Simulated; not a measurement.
# OF6Pd, PBE: a self-consistent calculation at fixed positions

Program: an electronic-structure code (development build), plane waves with its own PAW datasets. The cell is a known structure type with other elements put in, then strained and with its atoms displaced. It was generated, and needn't be a real material.

## Input

Lengths are in Å, energies in eV and positions fractional. Keys for the starting density, mixing and convergence are left out.

```yaml
crystal:
  lattice:
    - [2.337567, 4.130321, -0.055071]
    - [-2.552852, 4.254616, -0.094355]
    - [-2.444278, 1.378793, 4.403637]
  atoms:
    - { symbol: O, position: [0.495934, 0.001795, 0.500049] }
    - { symbol: F, position: [0.248568, 0.838358, 0.793398] }
    - { symbol: F, position: [0.9044, 0.457375, 0.788009] }
    - { symbol: F, position: [0.633111, 0.126235, 0.781348] }
    - { symbol: F, position: [0.754728, 0.149383, 0.213152] }
    - { symbol: F, position: [0.100504, 0.540463, 0.206564] }
    - { symbol: F, position: [0.366542, 0.886111, 0.21295] }
    - { symbol: Pd, position: [0.999976, 0.006177, 0.998943] }
kpoints:
  mp_grid: { grid: [5, 5, 4], shift: [0.5, 0.5, 0.5] }
magnetization:
  spin_polarized: false
scf:
  occupations: { method: fermi_dirac }
  lower_state_search: "off"
hamiltonian:
  pseudopotentials: { kind: paw }
  xc: pbe
basis:
  ecutwfc: 420
```

## Result

- Free energy: -12372.2553 eV per cell, -1546.5319 eV per atom (its zero depends on the PAW datasets)
- Energy extrapolated to zero smearing: -12372.1068 eV per cell
- Valence electrons: 66
- k-points at the start of the run: 50
- Spin: not polarised

Electrons near each atom are the smooth valence density's integral over a sphere (radii in Å: O 0.95, F 0.96, Pd 1.40). The spheres may overlap, only waves up to 11 Å⁻¹ are summed, and the values aren't ionic charges.

| Atom | Electrons |
|---|---|
| O 1 | 5.02 |
| F 2 | 6.71 |
| F 3 | 6.69 |
| F 4 | 6.74 |
| F 5 | 6.73 |
| F 6 | 6.66 |
| F 7 | 6.75 |
| Pd 8 | 20.10 |

Long-wave Fourier components of the smooth valence density, as its integral over the cell times exp(-iG·r), in electrons:

| h k l | d, Å | Re | Im |
|---|---|---|---|
| 0 0 1 | 4.446 | 18.0 | 0.13 |
| 0 1 1 | 4.069 | 10.7 | -0.72 |
| 1 1 0 | 4.035 | 11.3 | -0.23 |
| 1 0 0 | 3.939 | 10.6 | -0.28 |
| 0 1 0 | 3.676 | 21.1 | -0.71 |
| 1 0 -1 | 3.518 | 21.4 | -0.47 |
| 1 1 1 | 3.490 | 20.9 | 0.01 |
| 1 1 -1 | 2.654 | 11.4 | -0.86 |
| 0 1 2 | 2.599 | 10.7 | 0.13 |
| 1 0 1 | 2.588 | 11.1 | -0.31 |
| 1 2 1 | 2.478 | -0.99 | -0.54 |
| 1 -1 -1 | 2.443 | -0.99 | 0.82 |
| 2 1 0 | 2.372 | -0.07 | -0.03 |
| 0 1 -1 | 2.302 | 4.82 | 0.44 |

This state isn't known to be the ground state.
